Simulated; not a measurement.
# Ba2, PBE with spin-orbit coupling: a self-consistent calculation at fixed positions

Program: an electronic-structure code (development build), plane waves with its own PAW datasets. The cell is strained, with displaced atoms. It was generated, and needn't be a real material.

## Input

Lengths are in Å, energies in eV and positions fractional. Keys for the starting density, mixing and convergence are left out.

```yaml
crystal:
  lattice:
    - [-4.970696, -0.097674, 4.899435]
    - [2.39277, -2.356744, 2.405976]
    - [2.436725, 2.346981, 2.352258]
  atoms:
    - { symbol: Ba, position: [0.00306, 0.079551, 0.961998] }
    - { symbol: Ba, position: [0.558999, 0.667494, 0.499908] }
kpoints:
  mp_grid: { grid: [3, 5, 5], shift: [0.5, 0.0, 0.5] }
magnetization:
  noncollinear: true
  spin_orbit: true
scf:
  occupations: { method: fermi_dirac }
hamiltonian:
  pseudopotentials: { kind: paw_fr }
  xc: pbe
basis:
  ecutwfc: 420
```

## Result

- Free energy: -11908.4326 eV per cell, -5954.2163 eV per atom (its zero depends on the PAW datasets)
- Energy extrapolated to zero smearing: -11908.3840 eV per cell
- Valence electrons: 20
- k-points at the start of the run: 38
- Spin: spinor wavefunctions, with every site's spin moment under 0.01 μB

Electrons near each atom are the smooth valence density's integral over a sphere (radii in Å: Ba 1.40). The spheres may overlap, only waves up to 11 Å⁻¹ are summed, and the values aren't ionic charges.

| Atom | Electrons |
|---|---|
| Ba 1 | 7.36 |
| Ba 2 | 7.36 |

Long-wave Fourier components of the smooth valence density, as its integral over the cell times exp(-iG·r), in electrons:

| h k l | d, Å | Re | Im |
|---|---|---|---|
| 1 0 0 | 6.976 | 0.54 | 2.73 |
| 0 1 0 | 3.870 | 1.84 | 1.87 |
| 0 0 1 | 3.858 | -0.13 | 1.11 |
| 2 0 0 | 3.488 | 7.45 | -3.06 |
| 1 0 -1 | 3.423 | 7.90 | -2.57 |
| 1 1 0 | 3.406 | 4.22 | -6.17 |
| 0 1 1 | 3.389 | 5.99 | -4.62 |
| 1 -1 0 | 3.362 | 6.76 | 4.44 |
| 1 0 1 | 3.331 | 7.67 | -0.58 |
| 1 -1 -1 | 3.067 | 0.72 | -1.44 |
| 1 1 1 | 3.031 | 2.80 | 2.45 |
| 2 0 -1 | 2.630 | 0.56 | 1.00 |
| 2 1 0 | 2.611 | 2.76 | 1.18 |
| 2 -1 0 | 2.571 | -0.12 | 0.29 |

This state isn't known to be the ground state.
